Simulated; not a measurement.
# Cs2Y2Cd2Se6, PBE: a self-consistent calculation at fixed positions

Program: an electronic-structure code (development build), plane waves with its own PAW datasets. The cell is a slab in vacuum. It was generated, and needn't be a real material.

## Input

Lengths are in Å, energies in eV and positions fractional. Keys for the starting density, mixing and convergence are left out.

```yaml
crystal:
  lattice:
    - [4.23861, 0.0, 0.0]
    - [-0.083872, -11.233444, 0.0]
    - [0.0, 0.0, 25.65717783]
  atoms:
    - { symbol: Cs, position: [0.065413, 0.74754, 0.56567174] }
    - { symbol: Cs, position: [0.582162, 0.26792, 0.54238813] }
    - { symbol: "Y", position: [0.094427, 0.976372, 0.39639109] }
    - { symbol: "Y", position: [0.064262, 0.50022, 0.4064972] }
    - { symbol: Cd, position: [0.598117, 0.755013, 0.42494416] }
    - { symbol: Cd, position: [0.597703, 0.238986, 0.38074429] }
    - { symbol: Se, position: [0.488332, 0.967659, 0.47627492] }
    - { symbol: Se, position: [0.056474, 0.432665, 0.631238] }
    - { symbol: Se, position: [0.05559, 0.056154, 0.63798673] }
    - { symbol: Se, position: [0.611972, 0.529914, 0.48130072] }
    - { symbol: Se, position: [0.055766, 0.764397, 0.36201327] }
    - { symbol: Se, position: [0.05399, 0.241727, 0.44745383] }
kpoints:
  mp_grid: { grid: [4, 2, 1], shift: [0.5, 0.5, 0.0] }
magnetization:
  spin_polarized: false
scf:
  occupations: { method: fermi_dirac }
hamiltonian:
  pseudopotentials: { kind: paw }
  xc: pbe
basis:
  ecutwfc: 420
```

## Result

- Free energy: -68367.4157 eV per cell, -5697.2846 eV per atom (its zero depends on the PAW datasets)
- Energy extrapolated to zero smearing: -68367.1523 eV per cell
- Valence electrons: 176
- k-points at the start of the run: 4
- Spin: not polarised

Electrons near each atom are the smooth valence density's integral over a sphere (radii in Å: Cs 1.40, Y 1.40, Cd 1.40, Se 1.40). The spheres may overlap, only waves up to 11 Å⁻¹ are summed, and the values aren't ionic charges.

| Atom | Electrons |
|---|---|
| Cs 1 | 6.67 |
| Cs 2 | 6.72 |
| Y 3 | 8.89 |
| Y 4 | 8.72 |
| Cd 5 | 18.74 |
| Cd 6 | 18.68 |
| Se 7 | 14.97 |
| Se 8 | 14.62 |
| Se 9 | 14.58 |
| Se 10 | 14.96 |
| Se 11 | 15.15 |
| Se 12 | 15.04 |

Long-wave Fourier components of the smooth valence density, as its integral over the cell times exp(-iG·r), in electrons:

| h k l | d, Å | Re | Im |
|---|---|---|---|
| 0 0 1 | 25.657 | -144 | -26.8 |
| 0 0 2 | 12.829 | 68.5 | 46.5 |
| 0 1 0 | 11.233 | 3.41 | -4.50 |
| 0 1 1 | 10.290 | 10.3 | -0.26 |
| 0 1 -1 | 10.290 | -13.2 | 5.80 |
| 0 0 3 | 8.552 | 8.18 | -54.4 |
| 0 1 2 | 8.451 | -17.4 | 6.45 |
| 0 1 -2 | 8.451 | 12.1 | -3.81 |
| 0 1 3 | 6.805 | 12.8 | -10.5 |
| 0 1 -3 | 6.805 | -1.83 | 0.43 |
| 0 0 4 | 6.414 | -47.7 | 49.3 |
| 0 2 0 | 5.617 | -12.5 | 5.31 |
| 0 1 4 | 5.570 | -0.93 | 9.39 |
| 0 1 -4 | 5.570 | -8.60 | 1.90 |

This state isn't known to be the ground state.
